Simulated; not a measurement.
# Cr2Cl8, PBEsol +U: a self-consistent calculation at fixed positions

Program: an electronic-structure code (development build), plane waves with its own PAW datasets. The cell is a known structure type with other elements put in, at an estimated volume. It was generated, and needn't be a real material.

## Input

Lengths are in Å, energies in eV and positions fractional. Keys for the starting density, mixing and convergence are left out.

```yaml
crystal:
  lattice:
    - [0.0, 5.22358826, 0.0]
    - [5.22358826, 0.0, 0.0]
    - [5.22358826, 5.22358826, -10.39593226]
  atoms:
    - { symbol: Cr, position: [0.0, 0.0, 0.0] }
    - { symbol: Cr, position: [0.0, 0.0, 0.5] }
    - { symbol: Cl, position: [0.5, 0.0, 0.0] }
    - { symbol: Cl, position: [0.5, 0.0, 0.5] }
    - { symbol: Cl, position: [0.0, 0.5, 0.0] }
    - { symbol: Cl, position: [0.0, 0.5, 0.5] }
    - { symbol: Cl, position: [0.2277, 0.2277, 0.2723] }
    - { symbol: Cl, position: [0.2277, 0.2277, 0.7723] }
    - { symbol: Cl, position: [0.7723, 0.7723, 0.2277] }
    - { symbol: Cl, position: [0.7723, 0.7723, 0.7277] }
kpoints:
  mp_grid: { grid: [4, 4, 2], shift: [0.0, 0.0, 0.5] }
magnetization:
  spin_polarized: false
scf:
  occupations: { method: fermi_dirac }
hamiltonian:
  pseudopotentials: { kind: paw }
  xc: pbesol
  hubbard:
    projectors: all-electron-ortho-atomic
    sites: [{ species: Cr, l: d, u: 7.79, j: 0.68 }]
basis:
  ecutwfc: 420
```

## Result

- Free energy: -15174.8180 eV per cell, -1517.4818 eV per atom (its zero depends on the PAW datasets)
- Energy extrapolated to zero smearing: -15174.5027 eV per cell
- Valence electrons: 84
- k-points at the start of the run: 16 (the crystal's symmetry wasn't imposed)
- Spin: not polarised

Electrons near each atom are the smooth valence density's integral over a sphere (radii in Å: Cr 1.40, Cl 1.28). The spheres may overlap, only waves up to 11 Å⁻¹ are summed, and the values aren't ionic charges.

| Atom | Electrons |
|---|---|
| Cr 1 | 12.81 |
| Cr 2 | 12.81 |
| Cl 3 | 6.07 |
| Cl 4 | 6.07 |
| Cl 5 | 6.07 |
| Cl 6 | 6.07 |
| Cl 7 | 6.02 |
| Cl 8 | 6.02 |
| Cl 9 | 6.02 |
| Cl 10 | 6.02 |

Eigenvalues of the Hubbard occupation matrices (for one spin):

- Cr 1 3d: 0.04 0.09 0.21 0.89 0.97
- Cr 2 3d: 0.04 0.09 0.21 0.89 0.97

Long-wave Fourier components of the smooth valence density, as its integral over the cell times exp(-iG·r), in electrons:

| h k l | d, Å | Re | Im |
|---|---|---|---|
| 0 0 2 | 5.198 | 24.3 | 0.00 |
| 0 1 0 | 4.668 | 25.6 | 0.00 |
| 0 1 2 | 4.668 | 25.4 | 0.00 |
| 1 0 0 | 4.668 | 25.5 | 0.00 |
| 1 0 2 | 4.668 | 25.5 | 0.00 |
| 1 1 2 | 3.694 | 20.5 | 0.00 |
| 1 -1 0 | 3.694 | 20.5 | 0.00 |
| 1 1 0 | 3.011 | -8.55 | 0.00 |
| 1 1 4 | 3.011 | -8.63 | 0.00 |
| 1 -1 2 | 3.011 | -8.55 | 0.00 |
| 1 -1 -2 | 3.011 | -8.63 | 0.00 |
| 0 1 4 | 2.888 | 12.2 | 0.00 |
| 0 1 -2 | 2.888 | 12.5 | 0.00 |
| 1 0 4 | 2.888 | 12.4 | 0.00 |

This state isn't known to be the ground state.
